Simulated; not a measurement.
# BaMg2Li2Si2, r2SCAN: a self-consistent calculation at fixed positions

Program: an electronic-structure code (development build), plane waves with its own PAW datasets. The cell is strained, with displaced atoms. It was generated, and needn't be a real material.

## Input

Lengths are in Å, energies in eV and positions fractional. Keys for the starting density, mixing and convergence are left out.

```yaml
crystal:
  lattice:
    - [2.255418, 3.882856, 0.003949]
    - [-2.262938, 3.887198, 0.021796]
    - [-2.294285, 1.325372, 8.556996]
  atoms:
    - { symbol: Ba, position: [0.97297, 0.986718, 0.989082] }
    - { symbol: Mg, position: [0.942255, 0.218392, 0.609794] }
    - { symbol: Mg, position: [0.10025, 0.724318, 0.403518] }
    - { symbol: Li, position: [0.457056, 0.160333, 0.295586] }
    - { symbol: Li, position: [0.586748, 0.867344, 0.725509] }
    - { symbol: Si, position: [0.742615, 0.475252, 0.259003] }
    - { symbol: Si, position: [0.26104, 0.456961, 0.731974] }
kpoints:
  mp_grid: { grid: [5, 5, 2], shift: [0.0, 0.5, 0.0] }
magnetization:
  spin_polarized: false
scf:
  occupations: { method: fermi_dirac }
  lower_state_search: "off"
hamiltonian:
  pseudopotentials: { kind: paw }
  xc: r2scan
basis:
  ecutwfc: 500
```

## Result

- Free energy: -11507.3728 eV per cell, -1643.9104 eV per atom (its zero depends on the PAW datasets)
- Energy extrapolated to zero smearing: -11507.3611 eV per cell
- Valence electrons: 44
- k-points at the start of the run: 26
- Spin: not polarised

Electrons near each atom are the smooth valence density's integral over a sphere (radii in Å: Ba 1.40, Mg 1.40, Li 1.40, Si 1.40). The spheres may overlap, only waves up to 11 Å⁻¹ are summed, and the values aren't ionic charges.

| Atom | Electrons |
|---|---|
| Ba 1 | 7.39 |
| Mg 2 | 8.99 |
| Mg 3 | 8.95 |
| Li 4 | 2.93 |
| Li 5 | 2.94 |
| Si 6 | 3.21 |
| Si 7 | 3.33 |

Long-wave Fourier components of the smooth valence density, as its integral over the cell times exp(-iG·r), in electrons:

| h k l | d, Å | Re | Im |
|---|---|---|---|
| 0 0 1 | 8.543 | -8.30 | 1.24 |
| 0 0 2 | 4.272 | 1.21 | 0.68 |
| 0 1 1 | 3.870 | 10.9 | 2.77 |
| 1 0 0 | 3.856 | 14.6 | -0.48 |
| 1 1 0 | 3.837 | 8.93 | 2.49 |
| 1 0 -1 | 3.737 | -2.95 | 1.03 |
| 0 1 0 | 3.728 | 3.89 | -0.63 |
| 1 1 1 | 3.725 | 5.59 | -0.20 |
| 0 1 2 | 3.352 | -8.08 | 0.54 |
| 1 0 1 | 3.328 | -8.17 | 3.70 |
| 1 1 -1 | 3.312 | -7.77 | 0.26 |
| 1 0 -2 | 3.110 | 3.55 | 0.26 |
| 1 1 2 | 3.106 | -4.31 | 1.09 |
| 0 1 -1 | 3.093 | -2.57 | -1.92 |

This state isn't known to be the ground state.
